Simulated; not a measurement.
# Rh2YGe2, a composed functional +U: a self-consistent calculation at fixed positions

Program: an electronic-structure code (development build), plane waves with its own PAW datasets. The cell is a known structure type with other elements put in, at an estimated volume. It was generated, and needn't be a real material.

## Input

Lengths are in Å, energies in eV and positions fractional. Keys for the starting density, mixing and convergence are left out.

```yaml
crystal:
  lattice:
    - [0.0, 4.149338, 0.0]
    - [4.149338, 0.0, 0.0]
    - [2.074669, 2.074669, -5.105449]
  atoms:
    - { symbol: Rh, position: [0.75, 0.25, 0.5] }
    - { symbol: Rh, position: [0.25, 0.75, 0.5] }
    - { symbol: "Y", position: [0.0, 0.0, 0.0] }
    - { symbol: Ge, position: [0.375, 0.375, 0.25] }
    - { symbol: Ge, position: [0.625, 0.625, 0.75] }
kpoints:
  mp_grid: { grid: [5, 5, 4], shift: [0.0, 0.0, 0.0] }
magnetization:
  spin_polarized: false
scf:
  occupations: { method: fermi_dirac }
  lower_state_search: "off"
hamiltonian:
  pseudopotentials: { kind: paw }
  xc: { exchange: rpw86, correlation: lda }
  hubbard:
    projectors: all-electron-ortho-atomic
    sites: [{ species: Rh, l: d, u_eff: 1.68 }]
basis:
  ecutwfc: 420
```

## Result

- Free energy: -25649.9485 eV per cell, -5129.9897 eV per atom (its zero depends on the PAW datasets)
- Energy extrapolated to zero smearing: -25649.9013 eV per cell
- Valence electrons: 73
- k-points at the start of the run: 33
- Spin: not polarised

Electrons near each atom are the smooth valence density's integral over a sphere (radii in Å: Rh 1.40, Y 1.40, Ge 1.40). The spheres may overlap, only waves up to 11 Å⁻¹ are summed, and the values aren't ionic charges.

| Atom | Electrons |
|---|---|
| Rh 1 | 16.62 |
| Rh 2 | 16.62 |
| Y 3 | 8.86 |
| Ge 4 | 13.48 |
| Ge 5 | 13.48 |

Eigenvalues of the Hubbard occupation matrices (for one spin):

- Rh 1 4d: 0.77 0.85 0.87 0.87 0.89
- Rh 2 4d: 0.77 0.85 0.87 0.87 0.89

Long-wave Fourier components of the smooth valence density, as its integral over the cell times exp(-iG·r), in electrons:

| h k l | d, Å | Re | Im |
|---|---|---|---|
| 0 0 1 | 5.105 | -20.7 | 0.00 |
| 0 1 0 | 3.844 | -8.85 | 0.00 |
| 0 1 1 | 3.844 | -8.85 | 0.00 |
| 1 0 0 | 3.844 | -8.85 | 0.00 |
| 1 0 1 | 3.844 | -8.85 | 0.00 |
| 1 1 1 | 2.934 | 2.99 | 0.00 |
| 1 -1 0 | 2.934 | 2.99 | 0.00 |
| 0 1 2 | 2.632 | 17.1 | 0.00 |
| 0 1 -1 | 2.632 | 17.1 | 0.00 |
| 1 0 2 | 2.632 | 17.1 | 0.00 |
| 1 0 -1 | 2.632 | 17.1 | 0.00 |
| 0 0 2 | 2.553 | 4.99 | 0.00 |
| 1 1 0 | 2.544 | 22.7 | 0.00 |
| 1 1 2 | 2.544 | 22.7 | 0.00 |

This state isn't known to be the ground state.
